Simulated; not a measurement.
# H2Te6, r2SCAN: a self-consistent calculation at fixed positions

Program: an electronic-structure code (development build), plane waves with its own PAW datasets. The cell is a known structure type with other elements put in, at an estimated volume, with no exact symmetry. It was generated, and needn't be a real material.

## Input

Lengths are in Å, energies in eV and positions fractional. Keys for the starting density, mixing and convergence are left out.

```yaml
crystal:
  lattice:
    - [3.27246152, 5.67182761, 0.00270335]
    - [-3.28444842, 5.67874811, -0.00867522]
    - [0.01042091, -0.00315809, 6.01095627]
  atoms:
    - { symbol: H, position: [0.97083, 0.013205, 0.979976] }
    - { symbol: H, position: [0.025318, 0.001148, 0.520833] }
    - { symbol: Te, position: [0.310178, 0.682001, 0.249559] }
    - { symbol: Te, position: [0.34496, 0.993043, 0.765719] }
    - { symbol: Te, position: [0.003973, 0.31835, 0.243474] }
    - { symbol: Te, position: [0.679137, 0.305732, 0.743107] }
    - { symbol: Te, position: [0.692069, 0.982865, 0.256112] }
    - { symbol: Te, position: [0.999733, 0.677324, 0.737433] }
kpoints:
  mp_grid: { grid: [3, 3, 3], shift: [0.0, 0.5, 0.0] }
magnetization:
  spin_polarized: false
scf:
  occupations: { method: gaussian, width: 0.0169 }
  lower_state_search: "off"
hamiltonian:
  pseudopotentials: { kind: paw }
  xc: r2scan
basis:
  ecutwfc: 500
```

## Result

- Free energy: -41993.2438 eV per cell, -5249.1555 eV per atom (its zero depends on the PAW datasets)
- Energy extrapolated to zero smearing: -41993.2434 eV per cell
- Valence electrons: 98
- k-points at the start of the run: 14
- Spin: not polarised

Electrons near each atom are the smooth valence density's integral over a sphere (radii in Å: H 0.66, Te 1.40). The spheres may overlap, only waves up to 11 Å⁻¹ are summed, and the values aren't ionic charges.

| Atom | Electrons |
|---|---|
| H 1 | 0.47 |
| H 2 | 0.47 |
| Te 3 | 13.79 |
| Te 4 | 13.79 |
| Te 5 | 13.79 |
| Te 6 | 13.79 |
| Te 7 | 13.79 |
| Te 8 | 13.79 |

Long-wave Fourier components of the smooth valence density, as its integral over the cell times exp(-iG·r), in electrons:

| h k l | d, Å | Re | Im |
|---|---|---|---|
| 0 0 1 | 6.011 | -0.25 | 0.12 |
| 0 1 0 | 5.683 | 6.73 | 1.39 |
| 1 1 0 | 5.675 | 3.46 | 2.36 |
| 1 0 0 | 5.673 | 5.45 | 0.77 |
| 0 1 -1 | 4.137 | -0.21 | -1.60 |
| 1 0 1 | 4.131 | -1.89 | -4.53 |
| 1 1 -1 | 4.129 | 0.50 | -1.79 |
| 1 1 1 | 4.124 | -1.82 | -3.17 |
| 0 1 1 | 4.122 | 2.35 | -0.04 |
| 1 0 -1 | 4.120 | 0.44 | 1.31 |
| 1 2 0 | 3.280 | -28.6 | -1.45 |
| 1 -1 0 | 3.278 | -29.5 | 2.01 |
| 2 1 0 | 3.274 | -26.9 | 0.88 |
| 0 0 2 | 3.006 | -54.3 | -0.54 |

This state isn't known to be the ground state.
